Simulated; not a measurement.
# Nd2Ge2O8, PBE: a self-consistent calculation at fixed positions

Program: an electronic-structure code (development build), plane waves with its own PAW datasets. The cell is a known structure type with other elements put in, then strained and with its atoms displaced. It was generated, and needn't be a real material.

## Input

Lengths are in Å, energies in eV and positions fractional. Keys for the starting density, mixing and convergence are left out.

```yaml
crystal:
  lattice:
    - [-3.633795, 3.6944, 3.209465]
    - [3.574017, -3.638583, 3.080361]
    - [3.703824, 3.708613, -3.147125]
  atoms:
    - { symbol: Nd, position: [0.997705, 0.995783, 0.000332] }
    - { symbol: Nd, position: [0.745934, 0.247862, 0.50756] }
    - { symbol: Ge, position: [0.512026, 0.507136, 0.001232] }
    - { symbol: Ge, position: [0.235552, 0.748924, 0.490817] }
    - { symbol: O, position: [0.539394, 0.350793, 0.2018] }
    - { symbol: O, position: [0.084296, 0.396198, 0.303527] }
    - { symbol: O, position: [0.171368, 0.349678, 0.827077] }
    - { symbol: O, position: [0.109407, 0.776233, 0.682012] }
    - { symbol: O, position: [0.233989, 0.910153, 0.3132] }
    - { symbol: O, position: [0.647565, 0.465786, 0.829773] }
    - { symbol: O, position: [0.587159, 0.917831, 0.679599] }
    - { symbol: O, position: [0.664046, 0.833888, 0.191285] }
kpoints:
  mp_grid: { grid: [4, 4, 4], shift: [0.5, 0.5, 0.0] }
magnetization:
  spin_polarized: false
scf:
  occupations: { method: fermi_dirac }
  lower_state_search: "off"
hamiltonian:
  pseudopotentials: { kind: paw }
  xc: pbe
basis:
  ecutwfc: 420
```

## Result

- Free energy: -27792.7035 eV per cell, -2316.0586 eV per atom (its zero depends on the PAW datasets)
- Energy extrapolated to zero smearing: -27792.1984 eV per cell
- Valence electrons: 104
- k-points at the start of the run: 32
- Spin: not polarised

Electrons near each atom are the smooth valence density's integral over a sphere (radii in Å: Nd 1.40, Ge 1.40, O 0.95). The spheres may overlap, only waves up to 11 Å⁻¹ are summed, and the values aren't ionic charges.

| Atom | Electrons |
|---|---|
| Nd 1 | 11.34 |
| Nd 2 | 11.36 |
| Ge 3 | 16.84 |
| Ge 4 | 16.35 |
| O 5 | 5.69 |
| O 6 | 5.73 |
| O 7 | 5.74 |
| O 8 | 5.88 |
| O 9 | 5.81 |
| O 10 | 5.94 |
| O 11 | 5.71 |
| O 12 | 5.85 |

Long-wave Fourier components of the smooth valence density, as its integral over the cell times exp(-iG·r), in electrons:

| h k l | d, Å | Re | Im |
|---|---|---|---|
| 0 0 1 | 5.239 | 0.30 | -1.30 |
| 1 -1 0 | 5.139 | -0.53 | -1.70 |
| 1 0 0 | 4.834 | -4.90 | -3.90 |
| 1 0 -1 | 4.803 | -4.92 | 6.11 |
| 0 1 -1 | 4.751 | -7.09 | -4.65 |
| 0 1 0 | 4.714 | -4.81 | 4.94 |
| 1 -1 1 | 3.701 | 43.8 | 0.01 |
| 1 -1 -1 | 3.638 | 43.6 | 1.60 |
| 1 1 -1 | 3.144 | 1.81 | -2.50 |
| 1 0 1 | 2.948 | -9.03 | 9.57 |
| 2 -1 0 | 2.932 | -10.8 | 12.3 |
| 0 1 -2 | 2.930 | -9.24 | 11.3 |
| 1 0 -2 | 2.926 | -9.38 | -7.10 |
| 2 -1 -1 | 2.909 | -9.42 | -8.19 |

This state isn't known to be the ground state.
